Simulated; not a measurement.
# Si2Se2Zr2, r2SCAN: a self-consistent calculation at fixed positions

Program: an electronic-structure code (development build), plane waves with its own PAW datasets. The cell is strained, with displaced atoms. It was generated, and needn't be a real material.

## Input

Lengths are in Å, energies in eV and positions fractional. Keys for the starting density, mixing and convergence are left out.

```yaml
crystal:
  lattice:
    - [3.682609, 0.002494, 0.001065]
    - [0.002494, 3.682928, -0.000504]
    - [0.002458, -0.001162, 8.48074]
  atoms:
    - { symbol: Si, position: [0.033658, 0.029355, 0.995779] }
    - { symbol: Si, position: [0.580341, 0.499743, 0.011731] }
    - { symbol: Se, position: [0.544637, 0.016493, 0.637897] }
    - { symbol: Se, position: [0.073079, 0.507623, 0.343136] }
    - { symbol: Zr, position: [0.493209, 0.023037, 0.29533] }
    - { symbol: Zr, position: [0.111394, 0.419896, 0.74732] }
kpoints:
  mp_grid: { grid: [5, 5, 2], shift: [0.5, 0.5, 0.5] }
magnetization:
  spin_polarized: false
scf:
  occupations: { method: fermi_dirac }
  lower_state_search: "off"
hamiltonian:
  pseudopotentials: { kind: paw }
  xc: r2scan
basis:
  ecutwfc: 500
```

## Result

- Free energy: -20628.9694 eV per cell, -3438.1616 eV per atom (its zero depends on the PAW datasets)
- Energy extrapolated to zero smearing: -20628.9374 eV per cell
- Valence electrons: 64
- k-points at the start of the run: 25
- Spin: not polarised

Electrons near each atom are the smooth valence density's integral over a sphere (radii in Å: Si 1.40, Se 1.40, Zr 1.40). The spheres may overlap, only waves up to 11 Å⁻¹ are summed, and the values aren't ionic charges.

| Atom | Electrons |
|---|---|
| Si 1 | 3.42 |
| Si 2 | 3.37 |
| Se 3 | 15.38 |
| Se 4 | 15.46 |
| Zr 5 | 10.13 |
| Zr 6 | 10.16 |

Long-wave Fourier components of the smooth valence density, as the integral over the cell of the density times exp(-iG·r), in electrons:

| h k l | d, Å | Re | Im |
|---|---|---|---|
| 0 0 1 | 8.481 | -14.5 | -0.80 |
| 0 0 2 | 4.240 | -17.8 | 3.08 |
| 0 1 0 | 3.683 | 0.74 | -5.65 |
| 1 0 0 | 3.683 | -2.34 | -6.65 |
| 1 0 1 | 3.379 | 0.71 | -4.39 |
| 0 1 -1 | 3.378 | -6.61 | -6.16 |
| 0 1 1 | 3.378 | 0.90 | 7.13 |
| 1 0 -1 | 3.377 | 6.20 | 7.05 |
| 0 0 3 | 2.827 | 25.2 | 1.56 |
| 1 0 2 | 2.781 | 5.74 | 20.9 |
| 0 1 -2 | 2.781 | 3.74 | 19.8 |
| 0 1 2 | 2.780 | 1.42 | -13.6 |
| 1 0 -2 | 2.780 | -8.71 | -10.4 |
| 1 1 0 | 2.606 | -26.3 | 9.36 |

This state isn't known to be the ground state.
